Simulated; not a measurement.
# O6Ba2MoCo, r2SCAN: a self-consistent calculation at fixed positions

Program: an electronic-structure code (development build), plane waves with its own PAW datasets. The cell is a slab in vacuum. It was generated, and needn't be a real material.

## Input

Lengths are in Å, energies in eV and positions fractional. Keys for the starting density, mixing and convergence are left out.

```yaml
crystal:
  lattice:
    - [5.599681, 0.0, 0.0]
    - [-3.261379, -5.10712, 0.0]
    - [0.0, 0.0, 16.812692]
  atoms:
    - { symbol: O, position: [0.178322, 0.935599, 0.11461] }
    - { symbol: O, position: [0.188894, 0.442052, 0.111515] }
    - { symbol: O, position: [0.557336, 0.634665, 0.248027] }
    - { symbol: O, position: [0.546685, 0.110913, 0.244199] }
    - { symbol: O, position: [0.063518, 0.633333, 0.25125] }
    - { symbol: O, position: [0.627826, 0.906003, 0.106573] }
    - { symbol: Ba, position: [0.673711, 0.423363, 0.111064] }
    - { symbol: Ba, position: [0.031484, 0.119272, 0.254258] }
    - { symbol: Mo, position: [0.357548, 0.777074, 0.182003] }
    - { symbol: Co, position: [0.972183, 0.046978, 0.03886] }
kpoints:
  mp_grid: { grid: [4, 4, 1], shift: [0.5, 0.0, 0.0] }
magnetization:
  spin_polarized: false
scf:
  occupations: { method: fermi_dirac, width: 0.0371 }
  lower_state_search: "off"
hamiltonian:
  pseudopotentials: { kind: paw }
  xc: r2scan
basis:
  ecutwfc: 500
```

## Result

- Free energy: -25440.5483 eV per cell, -2544.0548 eV per atom (its zero depends on the PAW datasets)
- Energy extrapolated to zero smearing: -25440.5209 eV per cell
- Valence electrons: 87
- k-points at the start of the run: 8
- Spin: not polarised

Electrons near each atom are the smooth valence density's integral over a sphere (radii in Å: O 0.95, Ba 1.40, Mo 1.40, Co 1.39). The spheres may overlap, only waves up to 11 Å⁻¹ are summed, and the values aren't ionic charges.

| Atom | Electrons |
|---|---|
| O 1 | 5.65 |
| O 2 | 5.60 |
| O 3 | 5.57 |
| O 4 | 5.61 |
| O 5 | 5.67 |
| O 6 | 5.77 |
| Ba 7 | 7.35 |
| Ba 8 | 7.34 |
| Mo 9 | 13.55 |
| Co 10 | 16.14 |

Long-wave Fourier components of the smooth valence density, as its integral over the cell times exp(-iG·r), in electrons:

| h k l | d, Å | Re | Im |
|---|---|---|---|
| 0 0 1 | 16.813 | 42.9 | -61.8 |
| 0 0 2 | 8.406 | -15.7 | -42.9 |
| 0 0 3 | 5.604 | -11.5 | -3.89 |
| 0 1 0 | 5.107 | 16.3 | 7.02 |
| 1 -1 0 | 5.091 | 3.27 | 12.4 |
| 0 1 1 | 4.887 | 22.7 | -5.23 |
| 0 1 -1 | 4.887 | 4.67 | 6.17 |
| 1 -1 1 | 4.873 | 15.0 | 13.7 |
| 1 -1 -1 | 4.873 | 1.30 | 2.54 |
| 1 0 0 | 4.720 | 6.31 | -6.04 |
| 1 0 1 | 4.544 | 2.22 | 1.86 |
| 1 0 -1 | 4.544 | 16.2 | -4.44 |
| 0 1 2 | 4.365 | 15.6 | -17.6 |
| 0 1 -2 | 4.365 | 4.09 | -3.39 |

This state isn't known to be the ground state.
